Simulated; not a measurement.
# ThCo2, PBE: a self-consistent calculation at fixed positions

Program: an electronic-structure code (development build), plane waves with its own PAW datasets. The cell is strained, with displaced atoms. It was generated, and needn't be a real material.

## Input

Lengths are in Å, energies in eV and positions fractional. Keys for the starting density, mixing and convergence are left out.

```yaml
crystal:
  lattice:
    - [0.007834, 3.95548, -0.031715]
    - [3.958396, 0.007834, 0.010772]
    - [1.970022, 2.020205, -4.818407]
  atoms:
    - { symbol: Th, position: [0.906659, 0.059946, 0.036181] }
    - { symbol: Co, position: [0.660723, 0.303571, 0.432756] }
    - { symbol: Co, position: [0.206565, 0.666225, 0.489909] }
kpoints:
  mp_grid: { grid: [5, 5, 4], shift: [0.5, 0.5, 0.5] }
magnetization:
  spin_polarized: false
scf:
  occupations: { method: fermi_dirac }
  lower_state_search: "off"
hamiltonian:
  pseudopotentials: { kind: paw }
  xc: pbe
basis:
  ecutwfc: 420
```

## Result

- Free energy: -23484.0063 eV per cell, -7828.0021 eV per atom (its zero depends on the PAW datasets)
- Energy extrapolated to zero smearing: -23483.9112 eV per cell
- Valence electrons: 46
- k-points at the start of the run: 50
- Spin: not polarised

Electrons near each atom are the smooth valence density's integral over a sphere (radii in Å: Th 1.40, Co 1.39). The spheres may overlap, only waves up to 11 Å⁻¹ are summed, and the values aren't ionic charges.

| Atom | Electrons |
|---|---|
| Th 1 | 8.58 |
| Co 2 | 16.51 |
| Co 3 | 16.36 |

Long-wave Fourier components of the smooth valence density, as its integral over the cell times exp(-iG·r), in electrons:

| h k l | d, Å | Re | Im |
|---|---|---|---|
| 0 0 1 | 4.807 | -21.5 | -8.87 |
| 1 0 1 | 3.679 | 12.0 | 7.29 |
| 0 1 0 | 3.667 | -6.56 | -3.04 |
| 0 1 1 | 3.653 | 10.8 | -0.74 |
| 1 0 0 | 3.637 | 0.80 | 1.39 |
| 1 1 1 | 2.804 | -14.2 | -16.6 |
| 1 -1 0 | 2.792 | -17.4 | -3.65 |
| 1 0 2 | 2.510 | -4.27 | -8.33 |
| 0 1 -1 | 2.498 | 15.3 | -2.25 |
| 0 1 2 | 2.484 | 0.26 | -2.63 |
| 1 0 -1 | 2.471 | 0.81 | 1.60 |
| 1 -1 1 | 2.431 | 15.2 | 10.3 |
| 1 1 2 | 2.430 | 14.1 | 18.0 |
| 1 1 0 | 2.414 | 20.7 | 10.7 |

This state isn't known to be the ground state.
